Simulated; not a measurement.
# Zn2CdAu, PBE: a self-consistent calculation at fixed positions

Program: an electronic-structure code (development build), plane waves with its own PAW datasets. The cell is a known structure type with other elements put in, then strained and with its atoms displaced. It was generated, and needn't be a real material.

## Input

Lengths are in Å, energies in eV and positions fractional. Keys for the starting density, mixing and convergence are left out.

```yaml
crystal:
  lattice:
    - [0.026913, 3.230108, 3.001284]
    - [3.23941, -0.00242, 3.030618]
    - [3.388632, 3.408663, -0.151642]
  atoms:
    - { symbol: Zn, position: [0.318439, 0.29415, 0.193636] }
    - { symbol: Zn, position: [0.736595, 0.820848, 0.714581] }
    - { symbol: Cd, position: [0.014434, 0.969606, 0.949958] }
    - { symbol: Au, position: [0.443448, 0.584416, 0.451318] }
kpoints:
  mp_grid: { grid: [5, 5, 5], shift: [0.0, 0.0, 0.5] }
magnetization:
  spin_polarized: false
scf:
  occupations: { method: fermi_dirac }
  lower_state_search: "off"
hamiltonian:
  pseudopotentials: { kind: paw }
  xc: pbe
basis:
  ecutwfc: 420
```

## Result

- Free energy: -28041.5338 eV per cell, -7010.3835 eV per atom (its zero depends on the PAW datasets)
- Energy extrapolated to zero smearing: -28041.5187 eV per cell
- Valence electrons: 63
- k-points at the start of the run: 63
- Spin: not polarised

Electrons near each atom are the smooth valence density's integral over a sphere (radii in Å: Zn 1.40, Cd 1.40, Au 1.40). The spheres may overlap, only waves up to 11 Å⁻¹ are summed, and the values aren't ionic charges.

| Atom | Electrons |
|---|---|
| Zn 1 | 11.35 |
| Zn 2 | 11.32 |
| Cd 3 | 18.95 |
| Au 4 | 17.93 |

Long-wave Fourier components of the smooth valence density, as its integral over the cell times exp(-iG·r), in electrons:

| h k l | d, Å | Re | Im |
|---|---|---|---|
| 0 0 1 | 3.916 | 2.52 | 0.92 |
| 0 1 0 | 3.689 | 4.54 | 9.25 |
| 1 1 1 | 3.673 | 2.25 | 3.83 |
| 1 0 0 | 3.644 | -2.37 | -5.27 |
| 1 0 1 | 3.313 | 6.65 | 9.00 |
| 0 1 1 | 3.295 | 7.36 | 5.39 |
| 1 1 0 | 3.087 | 11.0 | 7.91 |
| 1 1 2 | 2.399 | 31.2 | 12.0 |
| 0 1 -1 | 2.323 | 28.0 | -16.5 |
| 1 0 -1 | 2.295 | 30.5 | -9.77 |
| 1 -1 0 | 2.279 | 28.6 | 6.15 |
| 1 2 1 | 2.213 | 27.3 | -5.16 |
| 2 1 1 | 2.199 | 28.6 | 1.85 |
| 1 0 2 | 2.053 | 5.54 | -0.53 |

This state isn't known to be the ground state.
